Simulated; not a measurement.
# Ir6Hf2B8, PBE: a self-consistent calculation at fixed positions

Program: an electronic-structure code (development build), plane waves with its own PAW datasets. The cell is strained, with displaced atoms. It was generated, and needn't be a real material.

## Input

Lengths are in Å, energies in eV and positions fractional. Keys for the starting density, mixing and convergence are left out.

```yaml
crystal:
  lattice:
    - [7.333587, -0.013209, 0.020237]
    - [-3.678233, 6.29929, -0.059964]
    - [0.009349, -0.02659, 3.362279]
  atoms:
    - { symbol: Ir, position: [0.066662, 0.335687, 0.2471] }
    - { symbol: Ir, position: [0.732378, 0.077395, 0.736109] }
    - { symbol: Ir, position: [0.669716, 0.760048, 0.251583] }
    - { symbol: Ir, position: [0.929479, 0.671289, 0.732798] }
    - { symbol: Ir, position: [0.24172, 0.933043, 0.266116] }
    - { symbol: Ir, position: [0.33021, 0.300428, 0.758663] }
    - { symbol: Hf, position: [0.334661, 0.645648, 0.753977] }
    - { symbol: Hf, position: [0.686925, 0.339799, 0.300085] }
    - { symbol: B, position: [0.983742, 0.987863, 0.985917] }
    - { symbol: B, position: [0.002831, 0.014862, 0.525808] }
    - { symbol: B, position: [0.402347, 0.456822, 0.25232] }
    - { symbol: B, position: [0.969591, 0.40706, 0.844531] }
    - { symbol: B, position: [0.571239, 0.959381, 0.266707] }
    - { symbol: B, position: [0.608161, 0.569087, 0.726159] }
    - { symbol: B, position: [0.031493, 0.588112, 0.253612] }
    - { symbol: B, position: [0.446069, 0.032672, 0.709724] }
kpoints:
  mp_grid: { grid: [3, 3, 5], shift: [0.5, 0.5, 0.0] }
magnetization:
  spin_polarized: false
scf:
  occupations: { method: fermi_dirac }
  lower_state_search: "off"
hamiltonian:
  pseudopotentials: { kind: paw }
  xc: pbe
basis:
  ecutwfc: 420
```

## Result

- Free energy: -104301.3809 eV per cell, -6518.8363 eV per atom (its zero depends on the PAW datasets)
- Energy extrapolated to zero smearing: -104301.3131 eV per cell
- Valence electrons: 178
- k-points at the start of the run: 23
- Spin: not polarised

Electrons near each atom are the smooth valence density's integral over a sphere (radii in Å: Ir 1.40, Hf 1.40, B 1.15). The spheres may overlap, only waves up to 11 Å⁻¹ are summed, and the values aren't ionic charges.

| Atom | Electrons |
|---|---|
| Ir 1 | 17.22 |
| Ir 2 | 17.11 |
| Ir 3 | 17.02 |
| Ir 4 | 16.89 |
| Ir 5 | 16.57 |
| Ir 6 | 16.98 |
| Hf 7 | 24.72 |
| Hf 8 | 24.61 |
| B 9 | 3.45 |
| B 10 | 3.45 |
| B 11 | 4.00 |
| B 12 | 4.27 |
| B 13 | 3.96 |
| B 14 | 3.79 |
| B 15 | 3.91 |
| B 16 | 3.56 |

Long-wave Fourier components of the smooth valence density, as its integral over the cell times exp(-iG·r), in electrons:

| h k l | d, Å | Re | Im |
|---|---|---|---|
| 1 -1 0 | 6.346 | -10.2 | 7.00 |
| 1 0 0 | 6.326 | -7.85 | 2.22 |
| 0 1 0 | 6.292 | -17.5 | -0.65 |
| 2 -1 0 | 3.667 | 8.27 | -14.1 |
| 1 -2 0 | 3.647 | 5.55 | -8.03 |
| 1 1 0 | 3.636 | 10.0 | 3.32 |
| 0 0 1 | 3.362 | -7.88 | 0.95 |
| 2 -2 0 | 3.173 | -28.5 | 6.41 |
| 2 0 0 | 3.163 | -30.8 | -0.15 |
| 0 2 0 | 3.146 | -19.5 | 5.79 |
| 1 -1 1 | 2.986 | -14.9 | 10.2 |
| 0 1 -1 | 2.985 | 16.1 | 7.59 |
| 1 0 -1 | 2.973 | -16.1 | -2.05 |
| 1 0 1 | 2.965 | 20.7 | -10.0 |

This state isn't known to be the ground state.
